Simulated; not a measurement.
# Ag2Ca6C2, PBE: a self-consistent calculation at fixed positions

Program: an electronic-structure code (development build), plane waves with its own PAW datasets. The cell is a crystal's, with a point defect. It was generated, and needn't be a real material.

## Input

Lengths are in Å, energies in eV and positions fractional. Keys for the starting density, mixing and convergence are left out.

```yaml
crystal:
  lattice:
    - [4.550844, -0.115287, -4.640771]
    - [-0.028992, 4.481471, 0.086295]
    - [4.645738, 0.057303, 4.735665]
  atoms:
    - { symbol: Ag, position: [0.001484, 0.507928, 0.503666] }
    - { symbol: Ca, position: [0.497926, 0.489895, 0.997321] }
    - { symbol: Ca, position: [0.252307, 0.00086, 0.236345] }
    - { symbol: Ca, position: [0.759015, 0.003759, 0.734418] }
    - { symbol: Ca, position: [0.002153, 0.513183, 0.002078] }
    - { symbol: Ca, position: [0.510216, 0.501616, 0.499319] }
    - { symbol: Ag, position: [0.248408, 0.98755, 0.754555] }
    - { symbol: Ca, position: [0.756163, 0.020715, 0.242049] }
    - { symbol: C, position: [0.998909, 0.007067, 0.001642] }
    - { symbol: C, position: [0.503395, 0.988433, 0.493559] }
kpoints:
  mp_grid: { grid: [3, 4, 3], shift: [0.0, 0.0, 0.5] }
magnetization:
  spin_polarized: false
scf:
  occupations: { method: fermi_dirac, width: 0.1295 }
hamiltonian:
  pseudopotentials: { kind: paw }
  xc: pbe
total_charge: -1
basis:
  ecutwfc: 420
```

## Result

- Free energy: -26567.5162 eV per cell, -2656.7516 eV per atom (its zero depends on the PAW datasets)
- Energy extrapolated to zero smearing: -26567.3155 eV per cell
- Valence electrons: 107
- k-points at the start of the run: 19
- Spin: not polarised

Electrons near each atom are the smooth valence density's integral over a sphere (radii in Å: Ag 1.40, Ca 1.40, C 1.06). The spheres may overlap, only waves up to 11 Å⁻¹ are summed, and the values aren't ionic charges.

| Atom | Electrons |
|---|---|
| Ag 1 | 18.10 |
| Ca 2 | 8.67 |
| Ca 3 | 8.88 |
| Ca 4 | 8.86 |
| Ca 5 | 8.94 |
| Ca 6 | 8.93 |
| Ag 7 | 18.15 |
| Ca 8 | 8.87 |
| C 9 | 3.81 |
| C 10 | 3.75 |

Long-wave Fourier components of the smooth valence density, as its integral over the cell times exp(-iG·r), in electrons:

| h k l | d, Å | Re | Im |
|---|---|---|---|
| 0 0 1 | 6.632 | -7.98 | 8.88 |
| 1 0 0 | 6.495 | 9.69 | -8.41 |
| 1 0 -1 | 4.685 | -9.71 | -2.73 |
| 1 0 1 | 4.597 | 6.93 | -1.36 |
| 0 1 0 | 4.479 | 6.76 | 1.16 |
| 1 -1 0 | 3.750 | -9.39 | -9.08 |
| 0 1 1 | 3.742 | 6.80 | 6.30 |
| 0 1 -1 | 3.683 | 10.5 | -8.26 |
| 1 1 0 | 3.627 | -5.11 | -6.54 |
| 0 0 2 | 3.316 | 5.77 | -2.36 |
| 1 -1 -1 | 3.300 | 5.39 | -0.96 |
| 2 0 0 | 3.248 | 5.46 | 0.01 |
| 1 -1 1 | 3.230 | 19.8 | -1.35 |
| 1 1 1 | 3.187 | 19.6 | 0.22 |

This state isn't known to be the ground state.
